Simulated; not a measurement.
# Ru4Ce2, PBE: a self-consistent calculation at fixed positions

Program: an electronic-structure code (development build), plane waves with its own PAW datasets. The cell is a known structure type with other elements put in, at an estimated volume. It was generated, and needn't be a real material.

## Input

Lengths are in Å, energies in eV and positions fractional. Keys for the starting density, mixing and convergence are left out.

```yaml
crystal:
  lattice:
    - [0.0, 3.83079, 3.83079]
    - [3.83079, 0.0, 3.83079]
    - [3.83079, 3.83079, 0.0]
  atoms:
    - { symbol: Ru, position: [0.625, 0.625, 0.625] }
    - { symbol: Ru, position: [0.125, 0.625, 0.625] }
    - { symbol: Ru, position: [0.625, 0.625, 0.125] }
    - { symbol: Ru, position: [0.625, 0.125, 0.625] }
    - { symbol: Ce, position: [0.0, 0.0, 0.0] }
    - { symbol: Ce, position: [0.25, 0.25, 0.25] }
kpoints:
  mp_grid: { grid: [4, 4, 4], shift: [0.0, 0.0, 0.0] }
magnetization:
  spin_polarized: false
scf:
  occupations: { method: fermi_dirac }
  lower_state_search: "off"
hamiltonian:
  pseudopotentials: { kind: paw }
  xc: pbe
basis:
  ecutwfc: 420
```

## Result

- Free energy: -36667.5135 eV per cell, -6111.2523 eV per atom (its zero depends on the PAW datasets)
- Energy extrapolated to zero smearing: -36667.3463 eV per cell
- Valence electrons: 88
- k-points at the start of the run: 8
- Spin: not polarised

Electrons near each atom are the smooth valence density's integral over a sphere (radii in Å: Ru 1.40, Ce 1.40). The spheres may overlap, only waves up to 11 Å⁻¹ are summed, and the values aren't ionic charges.

| Atom | Electrons |
|---|---|
| Ru 1 | 15.18 |
| Ru 2 | 15.18 |
| Ru 3 | 15.18 |
| Ru 4 | 15.18 |
| Ce 5 | 9.45 |
| Ce 6 | 9.45 |

Long-wave Fourier components of the smooth valence density, as its integral over the cell times exp(-iG·r), in electrons:

| h k l | d, Å | Re | Im |
|---|---|---|---|
| 0 0 1 | 4.423 | -10.3 | 10.3 |
| 0 1 0 | 4.423 | -10.3 | 10.3 |
| 1 0 0 | 4.423 | -10.3 | 10.3 |
| 1 1 1 | 4.423 | -10.3 | -10.3 |
| 0 1 -1 | 2.709 | 7.35 | 0.00 |
| 1 0 -1 | 2.709 | 7.35 | 0.00 |
| 1 1 2 | 2.709 | 7.35 | 0.00 |
| 1 2 1 | 2.709 | 7.35 | 0.00 |
| 1 -1 0 | 2.709 | 7.35 | 0.00 |
| 2 1 1 | 2.709 | 7.35 | 0.00 |
| 1 2 2 | 2.310 | 12.7 | -12.7 |
| 2 1 2 | 2.310 | 12.7 | -12.7 |
| 0 1 2 | 2.310 | 12.7 | 12.7 |
| 0 2 1 | 2.310 | 12.7 | 12.7 |

This state isn't known to be the ground state.
